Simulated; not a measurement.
# Gd2Mg4, PBE: a self-consistent calculation at fixed positions

Program: an electronic-structure code (development build), plane waves with its own PAW datasets. The cell matches entry 1522432 of the Crystallography Open Database, at 0.988 times its volume per atom.

## Input

Lengths are in Å, energies in eV and positions fractional. Keys for the starting density, mixing and convergence are left out.

```yaml
crystal:
  lattice:
    - [0.0, 4.26951342, 4.26951342]
    - [4.26951342, 0.0, 4.26951342]
    - [4.26951342, 4.26951342, 0.0]
  atoms:
    - { symbol: Gd, position: [0.0, 0.0, 0.0], spin: 7.0 }
    - { symbol: Gd, position: [0.25, 0.25, 0.25], spin: 7.0 }
    - { symbol: Mg, position: [0.625, 0.625, 0.625], spin: 0.0 }
    - { symbol: Mg, position: [0.125, 0.625, 0.625], spin: 0.0 }
    - { symbol: Mg, position: [0.625, 0.625, 0.125], spin: 0.0 }
    - { symbol: Mg, position: [0.625, 0.125, 0.625], spin: 0.0 }
kpoints:
  mp_grid: { grid: [4, 4, 4], shift: [0.0, 0.0, 0.0] }
magnetization:
  spin_polarized: true
scf:
  occupations: { method: fermi_dirac }
  lower_state_search: "off"
hamiltonian:
  pseudopotentials: { kind: paw }
  xc: pbe
basis:
  ecutwfc: 420
```

## Result

- Free energy: -26360.3208 eV per cell, -4393.3868 eV per atom (its zero depends on the PAW datasets)
- Energy extrapolated to zero smearing: -26360.1692 eV per cell
- Valence electrons: 76
- k-points at the start of the run: 8
- Spin: collinear
- Total spin moment of the cell: about 15.5 μB

Electrons near each atom are the smooth valence density's integral over a sphere (radii in Å: Gd 1.40, Mg 1.40). The spheres may overlap, only waves up to 11 Å⁻¹ are summed, and the values aren't ionic charges. The spin moments are the program's own, from other spheres that don't overlap.

| Atom | Electrons | Spin moment, μB |
|---|---|---|
| Gd 1 | 15.65 | 7.30 |
| Gd 2 | 15.65 | 7.30 |
| Mg 3 | 8.94 | 0.03 |
| Mg 4 | 8.94 | 0.03 |
| Mg 5 | 8.94 | 0.03 |
| Mg 6 | 8.94 | 0.03 |

Long-wave Fourier components of the smooth valence density, as its integral over the cell times exp(-iG·r), in electrons:

| h k l | d, Å | Re | Im |
|---|---|---|---|
| 0 0 1 | 4.930 | 2.11 | -2.11 |
| 0 1 0 | 4.930 | 2.11 | -2.11 |
| 1 0 0 | 4.930 | 2.11 | -2.11 |
| 1 1 1 | 4.930 | 2.11 | 2.11 |
| 0 1 -1 | 3.019 | 20.8 | 0.00 |
| 1 0 -1 | 3.019 | 20.8 | 0.00 |
| 1 1 2 | 3.019 | 20.8 | 0.00 |
| 1 -1 0 | 3.019 | 20.8 | 0.00 |
| 1 2 1 | 3.019 | 20.8 | 0.00 |
| 2 1 1 | 3.019 | 20.8 | 0.00 |
| 0 1 2 | 2.575 | 18.3 | 18.3 |
| 0 2 1 | 2.575 | 18.3 | 18.3 |
| 1 0 2 | 2.575 | 18.3 | 18.3 |
| 1 1 -1 | 2.575 | 18.3 | -18.3 |

This state isn't known to be the ground state.
